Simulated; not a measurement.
# Ho2S4Na2, PBE: a self-consistent calculation at fixed positions

Program: an electronic-structure code (development build), plane waves with its own PAW datasets. The cell matches entry 4030529 of the Crystallography Open Database, at 1.015 times its volume per atom.

## Input

Lengths are in Å, energies in eV and positions fractional. Keys for the starting density, mixing and convergence are left out.

```yaml
crystal:
  lattice:
    - [3.97360537, 2.29416826, 13.28896872]
    - [-1.98680269, 1.14708413, 6.64448436]
    - [0.0, -2.29415821, 6.64448436]
  atoms:
    - { symbol: Ho, position: [0.0, 0.0, 0.0], spin: 4.0 }
    - { symbol: Ho, position: [0.5, 0.0, 0.0], spin: -4.0 }
    - { symbol: S, position: [0.128745, 0.25749, 0.25749], spin: 0.0 }
    - { symbol: S, position: [0.628745, 0.25749, 0.25749], spin: 0.0 }
    - { symbol: S, position: [0.371255, 0.74251, 0.74251], spin: 0.0 }
    - { symbol: S, position: [0.871255, 0.74251, 0.74251], spin: 0.0 }
    - { symbol: Na, position: [0.25, 0.5, 0.5], spin: 0.0 }
    - { symbol: Na, position: [0.75, 0.5, 0.5], spin: 0.0 }
kpoints:
  mp_grid: { grid: [3, 5, 5], shift: [0.0, 0.5, 0.5] }
magnetization:
  spin_polarized: true
scf:
  occupations: { method: gaussian, width: 0.1035 }
hamiltonian:
  pseudopotentials: { kind: paw }
  xc: pbe
basis:
  ecutwfc: 420
```

## Result

- Free energy: -29233.8956 eV per cell, -3654.2370 eV per atom (its zero depends on the PAW datasets)
- Energy extrapolated to zero smearing: -29233.8956 eV per cell
- Valence electrons: 84
- k-points at the start of the run: 24
- Spin: collinear
- Total spin moment of the cell: about 0.0 μB

Electrons near each atom are the smooth valence density's integral over a sphere (radii in Å: Ho 1.40, S 1.32, Na 1.40). The spheres may overlap, only waves up to 11 Å⁻¹ are summed, and the values aren't ionic charges. The spin moments are the program's own, from other spheres that don't overlap.

| Atom | Electrons | Spin moment, μB |
|---|---|---|
| Ho 1 | 18.80 | 3.80 |
| Ho 2 | 18.80 | -3.80 |
| S 3 | 5.39 | 0.02 |
| S 4 | 5.39 | -0.02 |
| S 5 | 5.39 | -0.02 |
| S 6 | 5.39 | 0.02 |
| Na 7 | 8.25 | 0.00 |
| Na 8 | 8.25 | 0.00 |

Long-wave Fourier components of the smooth valence density, as its integral over the cell times exp(-iG·r), in electrons:

| h k l | d, Å | Re | Im |
|---|---|---|---|
| 2 1 1 | 6.644 | 23.8 | 0.00 |
| 2 0 0 | 3.391 | 14.4 | 0.00 |
| 0 0 1 | 3.391 | 14.4 | 0.00 |
| 0 1 0 | 3.391 | 14.4 | 0.00 |
| 4 2 2 | 3.322 | 30.4 | 0.00 |
| 2 1 0 | 3.253 | 29.8 | 0.00 |
| 2 0 1 | 3.253 | 29.8 | 0.00 |
| 0 1 1 | 3.253 | 29.8 | 0.00 |
| 4 1 1 | 2.832 | 48.3 | 0.00 |
| 2 2 1 | 2.832 | 48.3 | 0.00 |
| 2 1 2 | 2.832 | 48.3 | 0.00 |
| 4 2 1 | 2.605 | 9.76 | 0.00 |
| 4 1 2 | 2.605 | 9.76 | 0.00 |
| 2 2 2 | 2.605 | 9.76 | 0.00 |

This state isn't known to be the ground state. An open f shell has many self-consistent states, and a run often ends in a higher one.
